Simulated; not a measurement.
# Sb7In7, r2SCAN: a self-consistent calculation at fixed positions

Program: an electronic-structure code (development build), plane waves with its own PAW datasets. The cell is a slab in vacuum. It was generated, and needn't be a real material.

## Input

Lengths are in Å, energies in eV and positions fractional. Keys for the starting density, mixing and convergence are left out.

```yaml
crystal:
  lattice:
    - [4.494386, 0.0, 0.0]
    - [-2.401821, 3.905771, 0.0]
    - [0.0, 0.0, 40.41707647]
  atoms:
    - { symbol: Sb, position: [0.553193, 0.482824, 0.23056976] }
    - { symbol: Sb, position: [0.197563, 0.797196, 0.32732437] }
    - { symbol: Sb, position: [0.857456, 0.083622, 0.41670922] }
    - { symbol: Sb, position: [0.484419, 0.440154, 0.51077581] }
    - { symbol: Sb, position: [0.184436, 0.766203, 0.60273959] }
    - { symbol: Sb, position: [0.86978, 0.049329, 0.69343904] }
    - { symbol: Sb, position: [0.487909, 0.410522, 0.78969285] }
    - { symbol: In, position: [0.879361, 0.107696, 0.21030715] }
    - { symbol: In, position: [0.525414, 0.4302, 0.3023582] }
    - { symbol: In, position: [0.1968, 0.792154, 0.39560719] }
    - { symbol: In, position: [0.846417, 0.102161, 0.48698007] }
    - { symbol: In, position: [0.485793, 0.424327, 0.58004126] }
    - { symbol: In, position: [0.166508, 0.729639, 0.67301993] }
    - { symbol: In, position: [0.852103, 0.101897, 0.76624426] }
kpoints:
  mp_grid: { grid: [5, 5, 1], shift: [0.5, 0.5, 0.0] }
magnetization:
  spin_polarized: false
scf:
  occupations: { method: fermi_dirac }
  lower_state_search: "off"
hamiltonian:
  pseudopotentials: { kind: paw }
  xc: r2scan
efield:
  axis: 3
  dipole_correction: true
basis:
  ecutwfc: 500
```

## Result

- Free energy: -84776.8934 eV per cell, -6055.4924 eV per atom (its zero depends on the PAW datasets)
- Energy extrapolated to zero smearing: -84776.7905 eV per cell
- Valence electrons: 196
- k-points at the start of the run: 13
- Spin: not polarised

Electrons near each atom are the smooth valence density's integral over a sphere (radii in Å: Sb 1.40, In 1.40). The spheres may overlap, only waves up to 11 Å⁻¹ are summed, and the values aren't ionic charges.

| Atom | Electrons |
|---|---|
| Sb 1 | 13.25 |
| Sb 2 | 13.24 |
| Sb 3 | 13.27 |
| Sb 4 | 13.25 |
| Sb 5 | 13.23 |
| Sb 6 | 13.24 |
| Sb 7 | 13.14 |
| In 8 | 11.53 |
| In 9 | 11.49 |
| In 10 | 11.58 |
| In 11 | 11.53 |
| In 12 | 11.54 |
| In 13 | 11.57 |
| In 14 | 11.51 |

Long-wave Fourier components of the smooth valence density, as its integral over the cell times exp(-iG·r), in electrons:

| h k l | d, Å | Re | Im |
|---|---|---|---|
| 0 0 1 | 40.417 | -86.6 | -0.19 |
| 0 0 2 | 20.209 | -39.1 | 0.08 |
| 0 0 3 | 13.472 | 5.51 | 0.07 |
| 0 0 4 | 10.104 | 24.1 | 0.43 |
| 0 0 5 | 8.083 | 18.9 | -0.37 |
| 0 0 6 | 6.736 | -5.68 | -1.45 |
| 0 0 7 | 5.774 | -25.6 | 1.99 |
| 0 0 8 | 5.052 | -16.1 | 0.33 |
| 0 0 9 | 4.491 | 19.5 | -1.39 |
| 0 0 10 | 4.042 | 67.0 | 0.08 |
| 1 -1 0 | 3.962 | 18.7 | 6.33 |
| 1 -1 1 | 3.943 | -6.03 | -1.07 |
| 1 -1 -1 | 3.943 | 11.0 | 1.41 |
| 0 1 0 | 3.906 | 0.55 | -5.34 |

This state isn't known to be the ground state.
